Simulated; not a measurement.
# Sn2Rb4Au7, r2SCAN: a self-consistent calculation at fixed positions

Program: an electronic-structure code (development build), plane waves with its own PAW datasets. The cell is strained, with displaced atoms. It was generated, and needn't be a real material.

## Input

Lengths are in Å, energies in eV and positions fractional. Keys for the starting density, mixing and convergence are left out.

```yaml
crystal:
  lattice:
    - [6.887141, -0.008725, 0.008401]
    - [-3.451127, 5.950521, -0.001219]
    - [-3.434111, 1.991324, 9.825987]
  atoms:
    - { symbol: Sn, position: [0.45084, 0.547874, 0.34947] }
    - { symbol: Sn, position: [0.577049, 0.451663, 0.637401] }
    - { symbol: Rb, position: [0.804682, 0.17137, 0.427371] }
    - { symbol: Rb, position: [0.186759, 0.828219, 0.569444] }
    - { symbol: Au, position: [0.987527, 0.988146, 0.012892] }
    - { symbol: Au, position: [0.739948, 0.189164, 0.766018] }
    - { symbol: Au, position: [0.765037, 0.796384, 0.763103] }
    - { symbol: Au, position: [0.171954, 0.217211, 0.746057] }
    - { symbol: Au, position: [0.223094, 0.763442, 0.240529] }
    - { symbol: Au, position: [0.803619, 0.794124, 0.235607] }
    - { symbol: Au, position: [0.203825, 0.193383, 0.227237] }
    - { symbol: Rb, position: [0.667832, 0.319349, 0.047054] }
    - { symbol: Rb, position: [0.289096, 0.691614, 0.930958] }
kpoints:
  mp_grid: { grid: [3, 3, 2], shift: [0.5, 0.5, 0.0] }
magnetization:
  spin_polarized: false
scf:
  occupations: { method: fermi_dirac }
  lower_state_search: "off"
hamiltonian:
  pseudopotentials: { kind: paw }
  xc: r2scan
basis:
  ecutwfc: 500
```

## Result

- Free energy: -117337.9169 eV per cell, -9025.9936 eV per atom (its zero depends on the PAW datasets)
- Energy extrapolated to zero smearing: -117337.8626 eV per cell
- Valence electrons: 197
- k-points at the start of the run: 10
- Spin: not polarised

Electrons near each atom are the smooth valence density's integral over a sphere (radii in Å: Sn 1.40, Rb 1.40, Au 1.40). The spheres may overlap, only waves up to 11 Å⁻¹ are summed, and the values aren't ionic charges.

| Atom | Electrons |
|---|---|
| Sn 1 | 12.47 |
| Sn 2 | 12.43 |
| Rb 3 | 7.45 |
| Rb 4 | 7.45 |
| Au 5 | 17.83 |
| Au 6 | 17.94 |
| Au 7 | 17.85 |
| Au 8 | 17.78 |
| Au 9 | 17.89 |
| Au 10 | 17.91 |
| Au 11 | 17.89 |
| Rb 12 | 7.45 |
| Rb 13 | 7.45 |

Long-wave Fourier components of the smooth valence density, as its integral over the cell times exp(-iG·r), in electrons:

| h k l | d, Å | Re | Im |
|---|---|---|---|
| 0 0 1 | 9.829 | 10.4 | -1.08 |
| 1 -1 -1 | 5.846 | 12.9 | 4.44 |
| 1 0 0 | 5.838 | 16.0 | 4.48 |
| 0 1 0 | 5.828 | 21.1 | 2.58 |
| 1 -1 0 | 5.534 | 49.0 | 3.43 |
| 0 1 1 | 5.516 | 49.7 | 3.28 |
| 1 0 -1 | 5.515 | 52.7 | 5.32 |
| 0 0 2 | 4.915 | -65.4 | -5.70 |
| 1 0 1 | 4.638 | -9.32 | -3.13 |
| 1 -1 -2 | 4.634 | -2.10 | 1.08 |
| 0 1 -1 | 4.626 | -6.43 | -0.02 |
| 1 -1 1 | 4.198 | 0.60 | -3.46 |
| 0 1 2 | 4.189 | -8.23 | -4.27 |
| 1 0 -2 | 4.184 | 2.37 | 5.23 |

This state isn't known to be the ground state.
